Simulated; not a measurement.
# RuGaFe2, PBEsol +U with spin-orbit coupling: a self-consistent calculation at fixed positions

Program: an electronic-structure code (development build), plane waves with its own PAW datasets. The cell is a known structure type with other elements put in, then strained and with its atoms displaced. It was generated, and needn't be a real material.

## Input

Lengths are in Å, energies in eV and positions fractional. Keys for the starting density, mixing and convergence are left out.

```yaml
crystal:
  lattice:
    - [-0.002886, 2.866295, 2.865018]
    - [2.816537, -0.00322, 2.865352]
    - [2.810789, 2.860881, 0.002528]
  atoms:
    - { symbol: Ru, position: [0.528538, 0.559981, 0.357472], spin: 2, spin_axis: [-0.2132, -0.06091, -0.97511] }
    - { symbol: Ga, position: [0.835295, 0.034768, 0.037212] }
    - { symbol: Fe, position: [0.202731, 0.275331, 0.251592], spin: 4, spin_axis: [-0.2132, -0.06091, -0.97511] }
    - { symbol: Fe, position: [0.812757, 0.789588, 0.713934], spin: 4, spin_axis: [-0.2132, -0.06091, -0.97511] }
kpoints:
  mp_grid: { grid: [6, 6, 6], shift: [0.0, 0.5, 0.0] }
magnetization:
  noncollinear: true
  spin_orbit: true
scf:
  occupations: { method: fermi_dirac, width: 0.0505 }
hamiltonian:
  pseudopotentials: { kind: paw_fr }
  xc: pbesol
  hubbard:
    projectors: all-electron-ortho-atomic
    sites: [{ species: Fe, l: d, u_eff: 3.3 }]
basis:
  ecutwfc: 420
```

## Result

- Free energy: -18450.7945 eV per cell, -4612.6986 eV per atom (its zero depends on the PAW datasets)
- Energy extrapolated to zero smearing: -18450.7857 eV per cell
- Valence electrons: 61
- k-points at the start of the run: 216
- Spin: spinor wavefunctions
- Total spin moment of the cell: about (-3.6, -0.7, -3.8) μB

Electrons near each atom are the smooth valence density's integral over a sphere (radii in Å: Ru 1.40, Ga 1.40, Fe 1.40). The spheres may overlap, only waves up to 11 Å⁻¹ are summed, and the values aren't ionic charges. The spin moments are the program's own, under a smooth weight round each atom that overlaps its neighbours', so an atom can show some of a neighbour's spin and they needn't add up to the total.

| Atom | Electrons | Spin moment (x, y, z), μB |
|---|---|---|
| Ru 1 | 16.01 | -0.34, -0.07, -0.37 |
| Ga 2 | 13.45 | -0.07, -0.01, -0.08 |
| Fe 3 | 16.56 | -1.58, -0.34, -1.77 |
| Fe 4 | 16.78 | -1.58, -0.29, -1.62 |

Eigenvalues of the Hubbard occupation matrices (spin and orbital together):

- Fe 3 3d: 0.19 0.24 0.42 0.59 0.68 0.90 0.91 0.94 0.97 0.98
- Fe 4 3d: 0.15 0.29 0.33 0.66 0.79 0.89 0.91 0.93 0.96 0.97

Long-wave Fourier components of the smooth valence density, as its integral over the cell times exp(-iG·r), in electrons:

| h k l | d, Å | Re | Im |
|---|---|---|---|
| 0 1 0 | 3.292 | 0.67 | 1.59 |
| 1 0 0 | 3.291 | 2.71 | 9.74 |
| 1 1 1 | 3.287 | -8.35 | 2.72 |
| 0 0 1 | 3.283 | -0.05 | -10.7 |
| 1 0 1 | 2.865 | -8.58 | 11.2 |
| 1 1 0 | 2.864 | -6.07 | 6.75 |
| 0 1 1 | 2.815 | -6.13 | 2.85 |
| 2 1 1 | 2.026 | 19.0 | 5.18 |
| 0 1 -1 | 2.025 | 24.7 | -10.6 |
| 1 -1 0 | 2.011 | 23.8 | 10.2 |
| 1 2 1 | 2.009 | 27.3 | -3.23 |
| 1 0 -1 | 2.007 | 19.5 | -0.83 |
| 1 1 2 | 2.005 | 25.0 | 7.17 |
| 2 0 1 | 1.726 | -13.1 | 3.50 |

This state isn't known to be the ground state.
